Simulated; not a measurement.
# Ba6Sn2O2, a composed functional: a self-consistent calculation at fixed positions

Program: an electronic-structure code (development build), plane waves with its own PAW datasets. The cell is disordered. It was generated, and needn't be a real material.

## Input

Lengths are in Å, energies in eV and positions fractional. Keys for the starting density, mixing and convergence are left out.

```yaml
crystal:
  lattice:
    - [6.480526, -0.811925, 0.281883]
    - [-1.079438, 7.32694, -0.655834]
    - [-0.600774, -0.528819, 7.343911]
  atoms:
    - { symbol: Ba, position: [0.411928, 0.641084, 0.258827] }
    - { symbol: Ba, position: [0.983406, 0.629352, 0.929097] }
    - { symbol: Ba, position: [0.126379, 0.147603, 0.960382] }
    - { symbol: Ba, position: [0.944402, 0.730351, 0.465415] }
    - { symbol: Ba, position: [0.558112, 0.92576, 0.814132] }
    - { symbol: Ba, position: [0.129283, 0.24445, 0.483581] }
    - { symbol: Sn, position: [0.626354, 0.318382, 0.090448] }
    - { symbol: Sn, position: [0.547886, 0.096966, 0.364989] }
    - { symbol: O, position: [0.523346, 0.516041, 0.638345] }
    - { symbol: O, position: [0.985344, 0.40686, 0.203853] }
kpoints:
  mp_grid: { grid: [3, 3, 3], shift: [0.5, 0.0, 0.5] }
magnetization:
  spin_polarized: false
scf:
  occupations: { method: fermi_dirac }
  lower_state_search: "off"
hamiltonian:
  pseudopotentials: { kind: paw }
  xc: { exchange: rpw86, correlation: lyp }
basis:
  ecutwfc: 420
```

## Result

- Free energy: -49290.7401 eV per cell, -4929.0740 eV per atom (its zero depends on the PAW datasets)
- Energy extrapolated to zero smearing: -49290.5857 eV per cell
- Valence electrons: 100
- k-points at the start of the run: 14
- Spin: not polarised

Electrons near each atom are the smooth valence density's integral over a sphere (radii in Å: Ba 1.40, Sn 1.40, O 0.95). The spheres may overlap, only waves up to 11 Å⁻¹ are summed, and the values aren't ionic charges.

| Atom | Electrons |
|---|---|
| Ba 1 | 7.45 |
| Ba 2 | 7.42 |
| Ba 3 | 7.44 |
| Ba 4 | 7.39 |
| Ba 5 | 7.41 |
| Ba 6 | 7.39 |
| Sn 7 | 12.42 |
| Sn 8 | 12.33 |
| O 9 | 5.41 |
| O 10 | 5.57 |

Long-wave Fourier components of the smooth valence density, as the integral over the cell of the density times exp(-iG·r), in electrons:

| h k l | d, Å | Re | Im |
|---|---|---|---|
| 0 0 1 | 7.289 | 2.03 | -15.1 |
| 0 1 0 | 7.066 | -4.84 | -12.1 |
| 1 0 0 | 6.278 | -8.86 | 5.09 |
| 0 1 -1 | 5.536 | 6.56 | -10.2 |
| 1 -1 0 | 5.514 | -8.89 | -6.97 |
| 1 0 -1 | 4.935 | 1.54 | -0.80 |
| 0 1 1 | 4.710 | -16.1 | -1.33 |
| 1 0 1 | 4.596 | 5.63 | 8.26 |
| 1 -1 1 | 4.535 | -8.55 | 7.43 |
| 1 -1 -1 | 4.272 | -3.51 | -18.8 |
| 1 1 0 | 4.155 | -6.79 | 3.88 |
| 1 1 -1 | 3.853 | 1.97 | -2.53 |
| 0 0 2 | 3.644 | 5.34 | 5.43 |
| 0 2 0 | 3.533 | -4.07 | -8.65 |

This state isn't known to be the ground state.
